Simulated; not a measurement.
# Cl6NbHf, r2SCAN: a self-consistent calculation at fixed positions

Program: an electronic-structure code (development build), plane waves with its own PAW datasets. The cell is a known structure type with other elements put in, at an estimated volume. It was generated, and needn't be a real material.

## Input

Lengths are in Å, energies in eV and positions fractional. Keys for the starting density, mixing and convergence are left out.

```yaml
crystal:
  lattice:
    - [0.0, 5.040509, 5.040509]
    - [5.040509, 0.0, 5.040509]
    - [5.040509, 5.040509, 0.0]
  atoms:
    - { symbol: Cl, position: [0.24491, 0.24491, 0.75509] }
    - { symbol: Cl, position: [0.75509, 0.75509, 0.24491] }
    - { symbol: Cl, position: [0.75509, 0.24491, 0.24491] }
    - { symbol: Cl, position: [0.24491, 0.75509, 0.75509] }
    - { symbol: Cl, position: [0.24491, 0.75509, 0.24491] }
    - { symbol: Cl, position: [0.75509, 0.24491, 0.75509] }
    - { symbol: Nb, position: [0.5, 0.5, 0.5] }
    - { symbol: Hf, position: [0.0, 0.0, 0.0] }
kpoints:
  mp_grid: { grid: [3, 3, 3], shift: [0.0, 0.0, 0.0] }
magnetization:
  spin_polarized: false
scf:
  occupations: { method: fermi_dirac }
  lower_state_search: "off"
hamiltonian:
  pseudopotentials: { kind: paw }
  xc: r2scan
basis:
  ecutwfc: 500
```

## Result

- Free energy: -26809.8523 eV per cell, -3351.2315 eV per atom (its zero depends on the PAW datasets)
- Energy extrapolated to zero smearing: -26809.7268 eV per cell
- Valence electrons: 81
- k-points at the start of the run: 4
- Spin: not polarised

Electrons near each atom are the smooth valence density's integral over a sphere (radii in Å: Cl 1.28, Nb 1.40, Hf 1.40). The spheres may overlap, only waves up to 11 Å⁻¹ are summed, and the values aren't ionic charges.

| Atom | Electrons |
|---|---|
| Cl 1 | 6.28 |
| Cl 2 | 6.28 |
| Cl 3 | 6.28 |
| Cl 4 | 6.28 |
| Cl 5 | 6.28 |
| Cl 6 | 6.28 |
| Nb 7 | 11.04 |
| Hf 8 | 23.89 |

Long-wave Fourier components of the smooth valence density, as its integral over the cell times exp(-iG·r), in electrons:

| h k l | d, Å | Re | Im |
|---|---|---|---|
| 0 0 1 | 5.820 | 13.3 | 0.00 |
| 0 1 0 | 5.820 | 13.3 | 0.00 |
| 1 0 0 | 5.820 | 13.3 | 0.00 |
| 1 1 1 | 5.820 | 13.3 | 0.00 |
| 0 1 1 | 5.040 | 42.5 | 0.00 |
| 1 0 1 | 5.040 | 42.5 | 0.00 |
| 1 1 0 | 5.040 | 42.5 | 0.00 |
| 0 1 -1 | 3.564 | 18.3 | 0.00 |
| 1 0 -1 | 3.564 | 18.3 | 0.00 |
| 1 1 2 | 3.564 | 18.3 | 0.00 |
| 1 -1 0 | 3.564 | 18.3 | 0.00 |
| 1 2 1 | 3.564 | 18.3 | 0.00 |
| 2 1 1 | 3.564 | 18.3 | 0.00 |
| 0 1 2 | 3.039 | 10.4 | 0.00 |

This state isn't known to be the ground state.
